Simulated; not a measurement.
# Cu2C2O6, r2SCAN: a self-consistent calculation at fixed positions

Program: an electronic-structure code (development build), plane waves with its own PAW datasets. The cell is strained, with displaced atoms. It was generated, and needn't be a real material.

## Input

Lengths are in Å, energies in eV and positions fractional. Keys for the starting density, mixing and convergence are left out.

```yaml
crystal:
  lattice:
    - [4.819851, 0.023509, -0.033797]
    - [-2.389566, 4.027065, 0.036619]
    - [-0.049935, -2.668043, 5.010614]
  atoms:
    - { symbol: Cu, position: [0.989943, 0.995525, 0.0024] }
    - { symbol: Cu, position: [0.493472, 0.010442, 0.508103] }
    - { symbol: C, position: [0.24883, 0.496978, 0.749141] }
    - { symbol: C, position: [0.756148, 0.506342, 0.254515] }
    - { symbol: O, position: [0.513568, 0.505421, 0.755852] }
    - { symbol: O, position: [0.23896, 0.755974, 0.745527] }
    - { symbol: O, position: [0.983015, 0.238264, 0.74582] }
    - { symbol: O, position: [0.469408, 0.495814, 0.241522] }
    - { symbol: O, position: [0.745199, 0.228599, 0.250393] }
    - { symbol: O, position: [0.030424, 0.769761, 0.242938] }
kpoints:
  mp_grid: { grid: [5, 5, 4], shift: [0.0, 0.5, 0.5] }
magnetization:
  spin_polarized: false
scf:
  occupations: { method: methfessel_paxton, width: 0.0297 }
  lower_state_search: "off"
hamiltonian:
  pseudopotentials: { kind: paw }
  xc: r2scan
basis:
  ecutwfc: 500
```

## Result

- Free energy: -17171.9128 eV per cell, -1717.1913 eV per atom (its zero depends on the PAW datasets)
- Energy extrapolated to zero smearing: -17171.9129 eV per cell
- Valence electrons: 82
- k-points at the start of the run: 50
- Spin: not polarised

Electrons near each atom are the smooth valence density's integral over a sphere (radii in Å: Cu 1.40, C 1.06, O 0.95). The spheres may overlap, only waves up to 11 Å⁻¹ are summed, and the values aren't ionic charges.

| Atom | Electrons |
|---|---|
| Cu 1 | 18.37 |
| Cu 2 | 18.35 |
| C 3 | 6.47 |
| C 4 | 5.71 |
| O 5 | 6.01 |
| O 6 | 6.02 |
| O 7 | 6.04 |
| O 8 | 5.84 |
| O 9 | 5.98 |
| O 10 | 5.94 |

Long-wave Fourier components of the smooth valence density, as the integral over the cell of the density times exp(-iG·r), in electrons:

| h k l | d, Å | Re | Im |
|---|---|---|---|
| 0 0 1 | 5.023 | 0.34 | 0.62 |
| 1 0 0 | 4.000 | 0.26 | -0.63 |
| 1 -1 0 | 3.992 | -0.41 | -0.55 |
| 0 1 -1 | 3.891 | -0.20 | 1.89 |
| 1 0 -1 | 3.651 | 18.9 | 2.21 |
| 1 -1 1 | 3.589 | 19.1 | 1.17 |
| 0 1 0 | 3.574 | 18.2 | -0.48 |
| 1 -1 -1 | 2.805 | 38.7 | 2.45 |
| 1 0 1 | 2.781 | 37.3 | 0.89 |
| 0 1 -2 | 2.741 | 37.6 | 1.26 |
| 0 0 2 | 2.512 | -0.09 | -2.56 |
| 1 0 -2 | 2.449 | 0.29 | 0.51 |
| 0 1 1 | 2.427 | -0.35 | 1.25 |
| 1 -1 2 | 2.413 | 0.45 | -0.36 |

This state isn't known to be the ground state.
